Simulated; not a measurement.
# Tm2Ni2Sb2, a composed functional: a self-consistent calculation at fixed positions

Program: an electronic-structure code (development build), plane waves with its own PAW datasets. The cell is strained, with displaced atoms. It was generated, and needn't be a real material.

## Input

Lengths are in Å, energies in eV and positions fractional. Keys for the starting density, mixing and convergence are left out.

```yaml
crystal:
  lattice:
    - [-3.104739, 6.109197, 2.937376]
    - [3.118831, -0.04757, 3.046609]
    - [3.060674, 3.027273, 0.010586]
  atoms:
    - { symbol: Tm, position: [0.219285, 0.758393, 0.536374] }
    - { symbol: Tm, position: [0.766596, 0.178428, 0.522258] }
    - { symbol: Ni, position: [0.138527, 0.370341, 0.219622] }
    - { symbol: Ni, position: [0.609794, 0.833063, 0.304813] }
    - { symbol: Sb, position: [0.017882, 0.979885, 0.019296] }
    - { symbol: Sb, position: [0.487007, 0.456937, 0.013024] }
kpoints:
  mp_grid: { grid: [3, 5, 5], shift: [0.0, 0.5, 0.0] }
magnetization:
  spin_polarized: false
scf:
  occupations: { method: fermi_dirac }
  lower_state_search: "off"
hamiltonian:
  pseudopotentials: { kind: paw }
  xc: { exchange: { pbe: 0.11, rpbe: 0.89 }, correlation: vwn5 }
basis:
  ecutwfc: 420
```

## Result

- Free energy: -50859.0113 eV per cell, -8476.5019 eV per atom (its zero depends on the PAW datasets)
- Energy extrapolated to zero smearing: -50858.6032 eV per cell
- Valence electrons: 112
- k-points at the start of the run: 38
- Spin: not polarised

Electrons near each atom are the smooth valence density's integral over a sphere (radii in Å: Tm 1.40, Ni 1.38, Sb 1.40). The spheres may overlap, only waves up to 11 Å⁻¹ are summed, and the values aren't ionic charges.

| Atom | Electrons |
|---|---|
| Tm 1 | 21.33 |
| Tm 2 | 21.12 |
| Ni 3 | 18.25 |
| Ni 4 | 17.89 |
| Sb 5 | 13.52 |
| Sb 6 | 13.44 |

Long-wave Fourier components of the smooth valence density, as its integral over the cell times exp(-iG·r), in electrons:

| h k l | d, Å | Re | Im |
|---|---|---|---|
| 1 0 0 | 6.998 | 4.05 | -4.52 |
| 0 1 1 | 3.709 | -13.0 | -5.47 |
| 0 1 0 | 3.687 | 6.12 | 2.34 |
| 1 0 1 | 3.671 | -0.43 | -5.89 |
| 1 -1 0 | 3.584 | -7.43 | 29.9 |
| 1 1 1 | 3.511 | -16.4 | 28.9 |
| 2 0 0 | 3.499 | -12.7 | -32.4 |
| 0 0 1 | 3.495 | -15.9 | -24.0 |
| 1 -1 -1 | 3.085 | 20.3 | 0.56 |
| 2 0 1 | 3.052 | 20.9 | -3.47 |
| 1 1 0 | 3.013 | 21.5 | 6.74 |
| 2 -1 0 | 2.852 | -15.4 | -1.60 |
| 1 0 -1 | 2.769 | 1.56 | -8.54 |
| 2 1 1 | 2.769 | 0.87 | -5.11 |

This state isn't known to be the ground state.
